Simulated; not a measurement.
# Li4Ir4Si4, a composed functional: a self-consistent calculation at fixed positions

Program: an electronic-structure code (development build), plane waves with its own PAW datasets. The cell is a known structure type with other elements put in, at an estimated volume. It was generated, and needn't be a real material.

## Input

Lengths are in Å, energies in eV and positions fractional. Keys for the starting density, mixing and convergence are left out.

```yaml
crystal:
  lattice:
    - [0.0, 5.02637, 3.358235]
    - [0.0, -5.02637, 3.358235]
    - [5.746777, 0.0, -3.358235]
  atoms:
    - { symbol: Li, position: [0.5, 0.5, 0.0] }
    - { symbol: Li, position: [0.0, 0.5, 0.5] }
    - { symbol: Li, position: [0.0, 0.5, 0.0] }
    - { symbol: Li, position: [0.0, 0.0, 0.5] }
    - { symbol: Ir, position: [0.50734, 0.25734, 0.51468] }
    - { symbol: Ir, position: [0.24266, 0.99266, 0.98532] }
    - { symbol: Ir, position: [0.49266, 0.74266, 0.48532] }
    - { symbol: Ir, position: [0.75734, 0.00734, 0.01468] }
    - { symbol: Si, position: [0.198, 0.302, 0.25] }
    - { symbol: Si, position: [0.552, 0.948, 0.25] }
    - { symbol: Si, position: [0.802, 0.698, 0.75] }
    - { symbol: Si, position: [0.448, 0.052, 0.75] }
kpoints:
  mp_grid: { grid: [4, 4, 3], shift: [0.0, 0.0, 0.5] }
magnetization:
  spin_polarized: false
scf:
  occupations: { method: fermi_dirac }
  lower_state_search: "off"
hamiltonian:
  pseudopotentials: { kind: paw }
  xc: { exchange: { pbe: 0.82, slater: 0.18 }, correlation: pbe }
basis:
  ecutwfc: 420
```

## Result

- Free energy: -50815.2415 eV per cell, -4234.6035 eV per atom (its zero depends on the PAW datasets)
- Energy extrapolated to zero smearing: -50815.1638 eV per cell
- Valence electrons: 96
- k-points at the start of the run: 17
- Spin: not polarised

Electrons near each atom are the smooth valence density's integral over a sphere (radii in Å: Li 1.40, Ir 1.40, Si 1.40). The spheres may overlap, only waves up to 11 Å⁻¹ are summed, and the values aren't ionic charges.

| Atom | Electrons |
|---|---|
| Li 1 | 2.74 |
| Li 2 | 2.73 |
| Li 3 | 2.73 |
| Li 4 | 2.74 |
| Ir 5 | 16.34 |
| Ir 6 | 16.34 |
| Ir 7 | 16.34 |
| Ir 8 | 16.34 |
| Si 9 | 4.23 |
| Si 10 | 4.23 |
| Si 11 | 4.23 |
| Si 12 | 4.23 |

Long-wave Fourier components of the smooth valence density, as its integral over the cell times exp(-iG·r), in electrons:

| h k l | d, Å | Re | Im |
|---|---|---|---|
| 0 1 0 | 5.023 | 25.0 | 0.00 |
| 0 1 -1 | 5.023 | 25.0 | 0.00 |
| 1 0 0 | 5.023 | -25.0 | 0.00 |
| 1 0 -1 | 5.023 | 25.0 | 0.00 |
| 1 -1 1 | 3.783 | 9.01 | 0.00 |
| 1 -1 -1 | 3.783 | -9.01 | 0.00 |
| 0 1 1 | 3.159 | 18.3 | 0.00 |
| 0 1 -2 | 3.159 | 18.3 | 0.00 |
| 1 0 1 | 3.159 | 18.3 | 0.00 |
| 1 0 -2 | 3.159 | -18.3 | 0.00 |
| 1 -2 0 | 2.901 | 19.5 | 0.00 |
| 1 -2 1 | 2.901 | -19.5 | 0.00 |
| 2 -1 0 | 2.901 | -19.5 | 0.00 |
| 2 -1 -1 | 2.901 | -19.5 | 0.00 |

This state isn't known to be the ground state.
